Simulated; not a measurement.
# Pb4As2O6Cl4, a composed functional: a self-consistent calculation at fixed positions

Program: an electronic-structure code (development build), plane waves with its own PAW datasets. The cell is disordered. It was generated, and needn't be a real material.

## Input

Lengths are in Å, energies in eV and positions fractional. Keys for the starting density, mixing and convergence are left out.

```yaml
crystal:
  lattice:
    - [7.001279, 0.532241, -0.131669]
    - [0.763538, 8.037085, 0.538269]
    - [-0.277272, -0.052232, 6.091304]
  atoms:
    - { symbol: Pb, position: [0.669119, 0.251263, 0.975028] }
    - { symbol: Pb, position: [0.029996, 0.472207, 0.03196] }
    - { symbol: Pb, position: [0.950364, 0.174048, 0.550638] }
    - { symbol: Pb, position: [0.452047, 0.508847, 0.545753] }
    - { symbol: As, position: [0.143659, 0.783168, 0.265327] }
    - { symbol: As, position: [0.510089, 0.862026, 0.73052] }
    - { symbol: O, position: [0.165063, 0.794405, 0.686423] }
    - { symbol: O, position: [0.034385, 0.091093, 0.129337] }
    - { symbol: O, position: [0.870817, 0.781346, 0.531306] }
    - { symbol: O, position: [0.803746, 0.970887, 0.259142] }
    - { symbol: O, position: [0.963095, 0.511479, 0.574587] }
    - { symbol: O, position: [0.597519, 0.596943, 0.005287] }
    - { symbol: Cl, position: [0.282026, 0.152144, 0.896963] }
    - { symbol: Cl, position: [0.886939, 0.901951, 0.890099] }
    - { symbol: Cl, position: [0.539983, 0.812361, 0.272762] }
    - { symbol: Cl, position: [0.369452, 0.179336, 0.365359] }
kpoints:
  mp_grid: { grid: [3, 3, 3], shift: [0.5, 0.5, 0.0] }
magnetization:
  spin_polarized: false
scf:
  occupations: { method: fermi_dirac }
  lower_state_search: "off"
hamiltonian:
  pseudopotentials: { kind: paw }
  xc: { exchange: { rpw86: 0.43, rpbe: 0.57 }, correlation: pbesol }
basis:
  ecutwfc: 420
```

## Result

- Free energy: -65408.8904 eV per cell, -4088.0556 eV per atom (its zero depends on the PAW datasets)
- Energy extrapolated to zero smearing: -65408.7275 eV per cell
- Valence electrons: 150
- k-points at the start of the run: 14
- Spin: not polarised

Electrons near each atom are the smooth valence density's integral over a sphere (radii in Å: Pb 1.40, As 1.40, O 0.95, Cl 1.28). The spheres may overlap, only waves up to 11 Å⁻¹ are summed, and the values aren't ionic charges.

| Atom | Electrons |
|---|---|
| Pb 1 | 11.80 |
| Pb 2 | 11.74 |
| Pb 3 | 11.73 |
| Pb 4 | 11.76 |
| As 5 | 13.38 |
| As 6 | 13.31 |
| O 7 | 5.29 |
| O 8 | 5.34 |
| O 9 | 5.22 |
| O 10 | 5.30 |
| O 11 | 5.30 |
| O 12 | 5.33 |
| Cl 13 | 6.15 |
| Cl 14 | 6.08 |
| Cl 15 | 6.04 |
| Cl 16 | 6.15 |

Long-wave Fourier components of the smooth valence density, as its integral over the cell times exp(-iG·r), in electrons:

| h k l | d, Å | Re | Im |
|---|---|---|---|
| 0 1 0 | 7.959 | 9.48 | 10.7 |
| 1 0 0 | 6.903 | 9.23 | 1.50 |
| 0 0 1 | 6.072 | -1.30 | 2.33 |
| 1 1 0 | 5.726 | 10.5 | -1.58 |
| 0 1 1 | 4.988 | 1.30 | -13.8 |
| 1 -1 0 | 4.820 | -3.70 | 7.84 |
| 1 0 -1 | 4.739 | 6.78 | 20.1 |
| 0 1 -1 | 4.682 | -1.90 | -8.59 |
| 1 0 1 | 4.399 | -4.86 | -4.75 |
| 1 1 -1 | 4.197 | -16.2 | 7.17 |
| 1 1 1 | 4.135 | 4.63 | -8.32 |
| 0 2 0 | 3.979 | -10.7 | 6.25 |
| 1 -1 -1 | 3.957 | -3.01 | -4.64 |
| 1 2 0 | 3.737 | -0.97 | -1.33 |

This state isn't known to be the ground state.
